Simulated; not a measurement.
# SrNi3B, PBE: a self-consistent calculation at fixed positions

Program: an electronic-structure code (development build), plane waves with its own PAW datasets. The cell is a known structure type with other elements put in, then strained and with its atoms displaced. It was generated, and needn't be a real material.

## Input

Lengths are in Å, energies in eV and positions fractional. Keys for the starting density, mixing and convergence are left out.

```yaml
crystal:
  lattice:
    - [4.144798, 0.004442, 0.053305]
    - [0.004442, 4.090689, 0.032758]
    - [0.053305, 0.032758, 4.117908]
  atoms:
    - { symbol: Sr, position: [0.002551, 0.005314, 0.986121] }
    - { symbol: Ni, position: [0.002752, 0.494838, 0.522924] }
    - { symbol: Ni, position: [0.509491, 0.006272, 0.504852] }
    - { symbol: Ni, position: [0.498218, 0.49859, 0.006293] }
    - { symbol: B, position: [0.490969, 0.509993, 0.508474] }
kpoints:
  mp_grid: { grid: [4, 5, 5], shift: [0.5, 0.5, 0.5] }
magnetization:
  spin_polarized: false
scf:
  occupations: { method: fermi_dirac }
  lower_state_search: "off"
hamiltonian:
  pseudopotentials: { kind: paw }
  xc: pbe
basis:
  ecutwfc: 420
```

## Result

- Free energy: -21219.5004 eV per cell, -4243.9001 eV per atom (its zero depends on the PAW datasets)
- Energy extrapolated to zero smearing: -21219.4376 eV per cell
- Valence electrons: 67
- k-points at the start of the run: 50
- Spin: not polarised

Electrons near each atom are the smooth valence density's integral over a sphere (radii in Å: Sr 1.40, Ni 1.38, B 1.15). The spheres may overlap, only waves up to 11 Å⁻¹ are summed, and the values aren't ionic charges.

| Atom | Electrons |
|---|---|
| Sr 1 | 8.29 |
| Ni 2 | 17.71 |
| Ni 3 | 17.73 |
| Ni 4 | 17.72 |
| B 5 | 3.06 |

Long-wave Fourier components of the smooth valence density, as its integral over the cell times exp(-iG·r), in electrons:

| h k l | d, Å | Re | Im |
|---|---|---|---|
| 1 0 0 | 4.144 | -11.0 | 0.26 |
| 0 0 1 | 4.117 | -10.9 | 2.74 |
| 0 1 0 | 4.090 | -11.0 | -1.33 |
| 1 0 1 | 2.959 | -7.51 | 1.68 |
| 0 1 1 | 2.925 | -7.69 | -0.07 |
| 1 1 0 | 2.914 | -7.59 | 1.17 |
| 1 -1 0 | 2.908 | -7.64 | 1.22 |
| 1 0 -1 | 2.884 | -7.57 | -3.06 |
| 0 1 -1 | 2.879 | -7.87 | 1.28 |
| 1 1 1 | 2.412 | 38.4 | -3.16 |
| 1 -1 1 | 2.383 | 38.0 | -3.08 |
| 1 -1 -1 | 2.368 | 38.0 | 1.36 |
| 1 1 -1 | 2.346 | 37.6 | 1.29 |
| 2 0 0 | 2.072 | 35.2 | -1.43 |

This state isn't known to be the ground state.
